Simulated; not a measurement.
# S8Pd2As2Na2, a composed functional: a self-consistent calculation at fixed positions

Program: an electronic-structure code (development build), plane waves with its own PAW datasets. The cell is a known structure type with other elements put in, then strained and with its atoms displaced. It was generated, and needn't be a real material.

## Input

Lengths are in Å, energies in eV and positions fractional. Keys for the starting density, mixing and convergence are left out.

```yaml
crystal:
  lattice:
    - [-0.095473, 7.571724, -0.105221]
    - [7.327272, -0.095473, -0.019526]
    - [3.63224, 3.826182, -6.176355]
  atoms:
    - { symbol: S, position: [0.289763, 0.497082, 0.718388] }
    - { symbol: S, position: [0.49193, 0.991239, 0.723659] }
    - { symbol: S, position: [0.001646, 0.795782, 0.703109] }
    - { symbol: S, position: [0.794347, 0.297464, 0.711228] }
    - { symbol: S, position: [0.206096, 0.707949, 0.283656] }
    - { symbol: S, position: [0.005232, 0.202596, 0.288861] }
    - { symbol: S, position: [0.498625, 0.000552, 0.292172] }
    - { symbol: S, position: [0.708516, 0.507163, 0.283434] }
    - { symbol: Pd, position: [0.99759, 0.489856, 0.003552] }
    - { symbol: Pd, position: [0.490122, 0.982961, 0.015809] }
    - { symbol: As, position: [0.253099, 0.74853, 0.496984] }
    - { symbol: As, position: [0.755934, 0.243779, 0.503522] }
    - { symbol: Na, position: [0.242839, 0.250259, 0.502191] }
    - { symbol: Na, position: [0.751763, 0.758141, 0.491913] }
kpoints:
  mp_grid: { grid: [3, 3, 3], shift: [0.0, 0.0, 0.0] }
magnetization:
  spin_polarized: false
scf:
  occupations: { method: fermi_dirac }
  lower_state_search: "off"
hamiltonian:
  pseudopotentials: { kind: paw }
  xc:
    exchange: { pbe: { weight: 1.0, kappa: 1.223, mu: 0.1949 } }
    correlation: { pbe: { weight: 1.0, beta: 0.0705 } }
basis:
  ecutwfc: 420
```

## Result

- Free energy: -33769.4740 eV per cell, -2412.1053 eV per atom (its zero depends on the PAW datasets)
- Energy extrapolated to zero smearing: -33769.4731 eV per cell
- Valence electrons: 132
- k-points at the start of the run: 14
- Spin: not polarised

Electrons near each atom are the smooth valence density's integral over a sphere (radii in Å: S 1.32, Pd 1.40, As 1.40, Na 1.40). The spheres may overlap, only waves up to 11 Å⁻¹ are summed, and the values aren't ionic charges.

| Atom | Electrons |
|---|---|
| S 1 | 5.58 |
| S 2 | 5.60 |
| S 3 | 5.57 |
| S 4 | 5.55 |
| S 5 | 5.65 |
| S 6 | 5.60 |
| S 7 | 5.73 |
| S 8 | 5.45 |
| Pd 9 | 17.45 |
| Pd 10 | 17.56 |
| As 11 | 15.52 |
| As 12 | 15.31 |
| Na 13 | 8.16 |
| Na 14 | 8.16 |

Long-wave Fourier components of the smooth valence density, as its integral over the cell times exp(-iG·r), in electrons:

| h k l | d, Å | Re | Im |
|---|---|---|---|
| 1 0 1 | 6.518 | -1.12 | 0.31 |
| 1 0 0 | 6.354 | 0.93 | -1.29 |
| 0 1 1 | 6.300 | 0.20 | -0.83 |
| 0 1 0 | 6.267 | 0.82 | 1.17 |
| 0 0 1 | 6.112 | -19.6 | -2.16 |
| 1 -1 0 | 5.332 | -53.9 | 3.24 |
| 1 1 1 | 5.197 | -53.4 | -1.60 |
| 1 -1 1 | 4.050 | -17.1 | 0.73 |
| 1 1 2 | 4.006 | -16.8 | -1.00 |
| 1 -1 -1 | 3.987 | -16.8 | -1.27 |
| 1 1 0 | 3.914 | -16.3 | -3.95 |
| 2 0 1 | 3.784 | 55.6 | -0.12 |
| 0 2 1 | 3.663 | 54.8 | 3.41 |
| 1 0 2 | 3.631 | 1.20 | 0.81 |

This state isn't known to be the ground state.
